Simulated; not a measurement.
# CH4, PBE: a self-consistent calculation at fixed positions

Program: an electronic-structure code (development build), plane waves with its own PAW datasets. The system is an isolated atom, molecule or cluster in a periodic box.

## Input

Lengths are in Å, energies in eV and positions fractional. Keys for the starting density, mixing and convergence are left out.

```yaml
crystal:
  lattice:
    - [12.916182, 0.0, 0.0]
    - [0.0, 13.167649, 0.0]
    - [0.0, 0.0, 13.117564]
  atoms:
    - { symbol: C, position: [0.479013806, 0.511850469, 0.511611553] }
    - { symbol: H, position: [0.55709438, 0.532324458, 0.504945628] }
    - { symbol: H, position: [0.44290562, 0.535710759, 0.436106104] }
    - { symbol: H, position: [0.445701085, 0.565552711, 0.563893896] }
    - { symbol: H, position: [0.470558311, 0.434447289, 0.521950246] }
kpoints:
  mp_grid: { grid: [1, 1, 1], shift: [0.0, 0.0, 0.0] }
magnetization:
  spin_polarized: false
scf:
  occupations: { method: fixed }
  lower_state_search: "off"
hamiltonian:
  pseudopotentials: { kind: paw }
  xc: pbe
basis:
  ecutwfc: 420
```

## Result

- Free energy: -315.4711 eV per cell, -63.0942 eV per atom (its zero depends on the PAW datasets)
- Valence electrons: 8
- k-points at the start of the run: 1
- Spin: not polarised

Electrons near each atom are the smooth valence density's integral over a sphere (radii in Å: C 1.06, H 0.66). The spheres may overlap, only waves up to 11 Å⁻¹ are summed, and the values aren't ionic charges.

| Atom | Electrons |
|---|---|
| C 1 | 4.68 |
| H 2 | 0.93 |
| H 3 | 0.82 |
| H 4 | 0.89 |
| H 5 | 0.94 |

Long-wave Fourier components of the smooth valence density, as its integral over the cell times exp(-iG·r), in electrons:

| h k l | d, Å | Re | Im |
|---|---|---|---|
| 0 1 0 | 13.168 | -7.59 | 0.70 |
| 0 0 1 | 13.118 | -7.62 | 0.45 |
| 1 0 0 | 12.916 | -7.57 | -1.02 |
| 0 1 1 | 9.293 | 7.20 | -1.05 |
| 0 1 -1 | 9.293 | 7.28 | -0.23 |
| 1 1 0 | 9.221 | 7.28 | 0.31 |
| 1 -1 0 | 9.221 | 7.09 | 1.59 |
| 1 0 1 | 9.204 | 7.26 | 0.51 |
| 1 0 -1 | 9.204 | 7.17 | 1.38 |
| 1 1 1 | 7.543 | -6.94 | 0.11 |
| 1 1 -1 | 7.543 | -6.93 | -0.70 |
| 1 -1 1 | 7.543 | -6.84 | -1.09 |
| 1 -1 -1 | 7.543 | -6.70 | -1.85 |
| 0 2 0 | 6.584 | 6.50 | -1.27 |

This state isn't known to be the ground state.
